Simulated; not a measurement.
# Mg2Mn2Ge2, a composed functional: a self-consistent calculation at fixed positions

Program: an electronic-structure code (development build), plane waves with its own PAW datasets. The cell matches entry 1539696 of the Crystallography Open Database, at 1.015 times its volume per atom.

## Input

Lengths are in Å, energies in eV and positions fractional. Keys for the starting density, mixing and convergence are left out.

```yaml
crystal:
  lattice:
    - [3.982562, 0.0, 0.0]
    - [0.0, 3.982562, 0.0]
    - [0.0, 0.0, 6.582331]
  atoms:
    - { symbol: Mg, position: [0.0, 0.5, 0.165] }
    - { symbol: Mg, position: [0.5, 0.0, 0.835] }
    - { symbol: Mn, position: [0.0, 0.0, 0.0], spin: 4.5 }
    - { symbol: Mn, position: [0.5, 0.5, 0.0], spin: -4.5 }
    - { symbol: Ge, position: [0.0, 0.5, 0.742] }
    - { symbol: Ge, position: [0.5, 0.0, 0.258] }
kpoints:
  mp_grid: { grid: [5, 5, 3], shift: [0, 0, 0] }
magnetization:
  spin_polarized: true
scf:
  occupations: { method: gaussian, width: 0.1758 }
hamiltonian:
  pseudopotentials: { kind: paw }
  xc: { exchange: pbe, correlation: pbe, exx: { coeff: 0.382 } }
basis:
  ecutwfc: 420
```

## Result

- Free energy: -20232.4594 eV per cell, -3372.0766 eV per atom (its zero depends on the PAW datasets)
- Energy extrapolated to zero smearing: -20232.4594 eV per cell
- Valence electrons: 78
- k-points at the start of the run: 12
- Spin: collinear
- Total spin moment of the cell: about 0.0 μB

Electrons near each atom are the smooth valence density's integral over a sphere (radii in Å: Mg 1.40, Mn 1.40, Ge 1.40). The spheres may overlap, only waves up to 11 Å⁻¹ are summed, and the values aren't ionic charges. The spin moments are the program's own, from other spheres that don't overlap.

| Atom | Electrons | Spin moment, μB |
|---|---|---|
| Mg 1 | 9.70 | 0.00 |
| Mg 2 | 9.70 | 0.00 |
| Mn 3 | 14.96 | 3.58 |
| Mn 4 | 14.96 | -3.58 |
| Ge 5 | 13.07 | 0.00 |
| Ge 6 | 13.07 | 0.00 |

Long-wave Fourier components of the smooth valence density, as its integral over the cell times exp(-iG·r), in electrons:

| h k l | d, Å | Re | Im |
|---|---|---|---|
| 0 0 1 | 6.582 | 35.4 | 0.00 |
| 0 1 1 | 3.407 | 0.00 | -8.00 |
| 0 1 -1 | 3.407 | 0.00 | 8.00 |
| 1 0 1 | 3.407 | 0.00 | 8.00 |
| 1 0 -1 | 3.407 | 0.00 | -8.00 |
| 0 0 2 | 3.291 | -5.26 | 0.00 |
| 1 1 0 | 2.816 | -12.4 | 0.00 |
| 1 -1 0 | 2.816 | -12.4 | 0.00 |
| 1 1 1 | 2.589 | 12.8 | 0.00 |
| 1 1 -1 | 2.589 | 12.8 | 0.00 |
| 1 -1 1 | 2.589 | 12.8 | 0.00 |
| 1 -1 -1 | 2.589 | 12.8 | 0.00 |
| 0 1 2 | 2.537 | 0.00 | 13.3 |
| 0 1 -2 | 2.537 | 0.00 | -13.3 |

This state isn't known to be the ground state.
